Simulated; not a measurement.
# In2Hg2, PBE: a self-consistent calculation at fixed positions

Program: an electronic-structure code (development build), plane waves with its own PAW datasets. The cell is strained, with displaced atoms. It was generated, and needn't be a real material.

## Input

Lengths are in Å, energies in eV and positions fractional. Keys for the starting density, mixing and convergence are left out.

```yaml
crystal:
  lattice:
    - [5.747734, 3.091176, 0.013888]
    - [-1.900828, 3.065052, 0.027707]
    - [-1.91686, 1.051742, 4.539003]
  atoms:
    - { symbol: In, position: [0.220213, 0.235419, 0.49361] }
    - { symbol: In, position: [0.745055, 0.773699, 0.517653] }
    - { symbol: Hg, position: [0.005852, 0.013582, 0.964386] }
    - { symbol: Hg, position: [0.531059, 0.505646, 0.030664] }
kpoints:
  mp_grid: { grid: [3, 5, 4], shift: [0.0, 0.5, 0.5] }
magnetization:
  spin_polarized: false
scf:
  occupations: { method: fermi_dirac }
  lower_state_search: "off"
hamiltonian:
  pseudopotentials: { kind: paw }
  xc: pbe
basis:
  ecutwfc: 420
```

## Result

- Free energy: -38822.4378 eV per cell, -9705.6095 eV per atom (its zero depends on the PAW datasets)
- Energy extrapolated to zero smearing: -38822.4067 eV per cell
- Valence electrons: 66
- k-points at the start of the run: 30
- Spin: not polarised

Electrons near each atom are the smooth valence density's integral over a sphere (radii in Å: In 1.40, Hg 1.40). The spheres may overlap, only waves up to 11 Å⁻¹ are summed, and the values aren't ionic charges.

| Atom | Electrons |
|---|---|
| In 1 | 11.34 |
| In 2 | 11.39 |
| Hg 3 | 18.59 |
| Hg 4 | 18.55 |

Long-wave Fourier components of the smooth valence density, as its integral over the cell times exp(-iG·r), in electrons:

| h k l | d, Å | Re | Im |
|---|---|---|---|
| 1 0 0 | 6.341 | 2.06 | 2.99 |
| 0 0 1 | 4.527 | 11.6 | 1.19 |
| 1 0 -1 | 4.162 | -0.57 | -3.96 |
| 0 1 1 | 3.363 | -2.99 | 5.18 |
| 1 0 1 | 3.341 | -1.74 | 7.47 |
| 0 1 0 | 3.327 | 1.93 | -0.73 |
| 2 0 0 | 3.171 | 9.89 | -9.31 |
| 1 -1 -1 | 3.156 | 10.5 | -4.54 |
| 1 1 0 | 2.986 | 9.83 | -5.55 |
| 2 0 -1 | 2.931 | 37.9 | -2.32 |
| 1 -1 0 | 2.909 | 38.6 | 0.66 |
| 1 1 1 | 2.815 | 36.1 | -3.04 |
| 2 -1 -1 | 2.484 | 0.37 | -0.37 |
| 2 0 1 | 2.356 | 29.0 | -1.82 |

This state isn't known to be the ground state.
